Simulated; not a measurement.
# LaBr2, HSE06: a self-consistent calculation at fixed positions

Program: an electronic-structure code (development build), plane waves with its own PAW datasets. The cell is a known structure type with other elements put in, at an estimated volume. It was generated, and needn't be a real material.

## Input

Lengths are in Å, energies in eV and positions fractional. Keys for the starting density, mixing and convergence are left out.

```yaml
crystal:
  lattice:
    - [0.0, 3.672023, 0.0]
    - [3.672023, 0.0, 0.0]
    - [1.836012, 1.836012, -6.539797]
  atoms:
    - { symbol: La, position: [0.0, 0.0, 0.0] }
    - { symbol: Br, position: [0.365, 0.365, 0.27] }
    - { symbol: Br, position: [0.635, 0.635, 0.73] }
kpoints:
  mp_grid: { grid: [3, 3, 2], shift: [0, 0, 0] }
magnetization:
  spin_polarized: false
scf:
  occupations: { method: cold, width: 0.0192 }
hamiltonian:
  pseudopotentials: { kind: paw }
  xc: hse06
basis:
  ecutwfc: 420
```

## Result

The hybrid ran on the mesh above. Its free energy and density were then corrected to a 5×5×3 mesh, by adding the change that a PBE run showed between the two meshes.

- Free energy: -11830.3872 eV per cell, -3943.4624 eV per atom (its zero depends on the PAW datasets)
- Valence electrons: 25
- k-points at the start of the run: 8
- Spin: not polarised

Electrons near each atom are the smooth valence density's integral over a sphere (radii in Å: La 1.40, Br 1.40). The spheres may overlap, only waves up to 11 Å⁻¹ are summed, and the values aren't ionic charges.

| Atom | Electrons |
|---|---|
| La 1 | 8.20 |
| Br 2 | 6.15 |
| Br 3 | 6.15 |

Long-wave Fourier components of the smooth valence density, as the integral over the cell of the density times exp(-iG·r), in electrons:

| h k l | d, Å | Re | Im |
|---|---|---|---|
| 0 0 1 | 6.540 | 7.08 | 0.00 |
| 0 1 0 | 3.535 | 0.08 | 0.00 |
| 0 1 1 | 3.535 | 0.08 | 0.00 |
| 1 0 0 | 3.535 | 0.08 | 0.00 |
| 1 0 1 | 3.535 | 0.08 | 0.00 |
| 0 0 2 | 3.270 | -1.68 | 0.00 |
| 0 1 2 | 2.809 | 7.72 | 0.00 |
| 0 1 -1 | 2.809 | 7.72 | 0.00 |
| 1 0 2 | 2.809 | 7.72 | 0.00 |
| 1 0 -1 | 2.809 | 7.72 | 0.00 |
| 1 1 1 | 2.596 | 6.96 | 0.00 |
| 1 -1 0 | 2.596 | 6.96 | 0.00 |
| 1 1 0 | 2.413 | 2.06 | 0.00 |
| 1 -1 1 | 2.413 | 2.06 | 0.00 |

This state isn't known to be the ground state.
